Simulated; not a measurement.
# Si2As3, r2SCAN: a self-consistent calculation at fixed positions

Program: an electronic-structure code (development build), plane waves with its own PAW datasets. The system is an isolated atom, molecule or cluster in a periodic box.

## Input

Lengths are in Å, energies in eV and positions fractional. Keys for the starting density, mixing and convergence are left out.

```yaml
crystal:
  lattice:
    - [10.93405, 0.0, 0.0]
    - [0.0, 9.70306, 0.0]
    - [0.0, 0.0, 13.355265]
  atoms:
    - { symbol: Si, position: [0.551643782, 0.600898504, 0.554758182] }
    - { symbol: As, position: [0.354169369, 0.484026652, 0.563188761] }
    - { symbol: As, position: [0.607367866, 0.474561702, 0.710039039] }
    - { symbol: As, position: [0.645830631, 0.399101496, 0.444442566] }
    - { symbol: Si, position: [0.584809441, 0.503895859, 0.289960961] }
kpoints:
  mp_grid: { grid: [1, 1, 1], shift: [0.0, 0.0, 0.0] }
magnetization:
  spin_polarized: false
scf:
  occupations: { method: fermi_dirac }
  lower_state_search: "off"
hamiltonian:
  pseudopotentials: { kind: paw }
  xc: r2scan
total_charge: 1
basis:
  ecutwfc: 500
```

## Result

- Free energy: -15858.3413 eV per cell, -3171.6683 eV per atom (its zero depends on the PAW datasets)
- Energy extrapolated to zero smearing: -15858.2116 eV per cell
- Valence electrons: 52
- k-points at the start of the run: 1
- Spin: not polarised

Electrons near each atom are the smooth valence density's integral over a sphere (radii in Å: Si 1.40, As 1.40). The spheres may overlap, only waves up to 11 Å⁻¹ are summed, and the values aren't ionic charges.

| Atom | Electrons |
|---|---|
| Si 1 | 2.96 |
| As 2 | 13.54 |
| As 3 | 13.52 |
| As 4 | 13.77 |
| Si 5 | 2.65 |

Long-wave Fourier components of the smooth valence density, as its integral over the cell times exp(-iG·r), in electrons:

| h k l | d, Å | Re | Im |
|---|---|---|---|
| 0 0 1 | 13.355 | -34.9 | 12.5 |
| 1 0 0 | 10.934 | -34.9 | 11.8 |
| 0 1 0 | 9.703 | -45.5 | -10.0 |
| 1 0 1 | 8.460 | 23.1 | -13.3 |
| 1 0 -1 | 8.460 | 21.4 | 5.46 |
| 0 1 1 | 7.850 | 29.2 | -4.77 |
| 0 1 -1 | 7.850 | 30.6 | 20.4 |
| 1 1 0 | 7.258 | 36.7 | -3.01 |
| 1 -1 0 | 7.258 | 24.5 | -14.5 |
| 0 0 2 | 6.678 | 7.98 | -7.87 |
| 1 1 1 | 6.377 | -23.7 | 5.23 |
| 1 1 -1 | 6.377 | -23.9 | -10.6 |
| 1 -1 1 | 6.377 | -14.7 | 16.6 |
| 1 -1 -1 | 6.377 | -13.8 | -4.92 |

This state isn't known to be the ground state.
